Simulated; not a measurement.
# B3H6NaSr4, LDA: a self-consistent calculation at fixed positions

Program: an electronic-structure code (development build), plane waves with its own PAW datasets. The cell is a known structure type with other elements put in, at an estimated volume, with no exact symmetry. It was generated, and needn't be a real material.

## Input

Lengths are in Å, energies in eV and positions fractional. Keys for the starting density, mixing and convergence are left out.

```yaml
crystal:
  lattice:
    - [-3.77960704, 3.78508553, 3.77071616]
    - [3.79408463, -3.76993778, 3.77004699]
    - [3.7744403, 3.76477104, -3.75556841]
  atoms:
    - { symbol: B, position: [0.037657, 0.519795, 0.511221] }
    - { symbol: B, position: [0.492052, 0.004476, 0.496903] }
    - { symbol: B, position: [0.509828, 0.497409, 0.012005] }
    - { symbol: H, position: [0.027459, 0.336404, 0.347155] }
    - { symbol: H, position: [0.334786, 0.004823, 0.328891] }
    - { symbol: H, position: [0.989346, 0.673081, 0.679473] }
    - { symbol: H, position: [0.687767, 0.998233, 0.678673] }
    - { symbol: H, position: [0.342046, 0.322959, 0.013877] }
    - { symbol: H, position: [0.680361, 0.688529, 0.020493] }
    - { symbol: Na, position: [0.009928, 0.021855, 0.000186] }
    - { symbol: Sr, position: [0.494003, 0.493715, 0.484303] }
    - { symbol: Sr, position: [0.494553, 0.994814, 0.994501] }
    - { symbol: Sr, position: [0.983401, 0.987726, 0.495196] }
    - { symbol: Sr, position: [0.000458, 0.49471, 0.999554] }
kpoints:
  mp_grid: { grid: [4, 4, 4], shift: [0.5, 0.5, 0.5] }
magnetization:
  spin_polarized: false
scf:
  occupations: { method: fermi_dirac }
hamiltonian:
  pseudopotentials: { kind: paw }
  xc: lda
basis:
  ecutwfc: 420
```

## Result

- Free energy: -15783.2467 eV per cell, -1127.3748 eV per atom (its zero depends on the PAW datasets)
- Energy extrapolated to zero smearing: -15783.1461 eV per cell
- Valence electrons: 64
- k-points at the start of the run: 32
- Spin: not polarised

Electrons near each atom are the smooth valence density's integral over a sphere (radii in Å: B 1.15, H 0.66, Na 1.40, Sr 1.40). The spheres may overlap, only waves up to 11 Å⁻¹ are summed, and the values aren't ionic charges.

| Atom | Electrons |
|---|---|
| B 1 | 2.60 |
| B 2 | 2.62 |
| B 3 | 2.64 |
| H 4 | 0.71 |
| H 5 | 0.73 |
| H 6 | 0.64 |
| H 7 | 0.63 |
| H 8 | 0.70 |
| H 9 | 0.67 |
| Na 10 | 8.56 |
| Sr 11 | 8.08 |
| Sr 12 | 8.07 |
| Sr 13 | 8.07 |
| Sr 14 | 8.06 |

Long-wave Fourier components of the smooth valence density, as its integral over the cell times exp(-iG·r), in electrons:

| h k l | d, Å | Re | Im |
|---|---|---|---|
| 0 1 0 | 5.352 | 5.53 | -0.56 |
| 1 -1 0 | 5.349 | 5.76 | 0.93 |
| 1 0 0 | 5.346 | 5.41 | -0.79 |
| 0 0 1 | 5.341 | 5.52 | -0.82 |
| 1 0 -1 | 5.332 | 5.63 | -1.21 |
| 0 1 -1 | 5.325 | 5.60 | -2.33 |
| 1 -1 -1 | 3.784 | -8.36 | 1.60 |
| 1 -1 1 | 3.775 | -8.42 | -1.14 |
| 1 1 -1 | 3.770 | -8.42 | -3.13 |
| 0 1 1 | 3.091 | 3.53 | -0.63 |
| 1 -2 0 | 3.090 | 3.53 | 1.20 |
| 1 1 0 | 3.088 | 3.19 | 0.08 |
| 1 0 1 | 3.087 | 3.36 | 0.32 |
| 2 -1 0 | 3.086 | 3.63 | 2.03 |

This state isn't known to be the ground state.
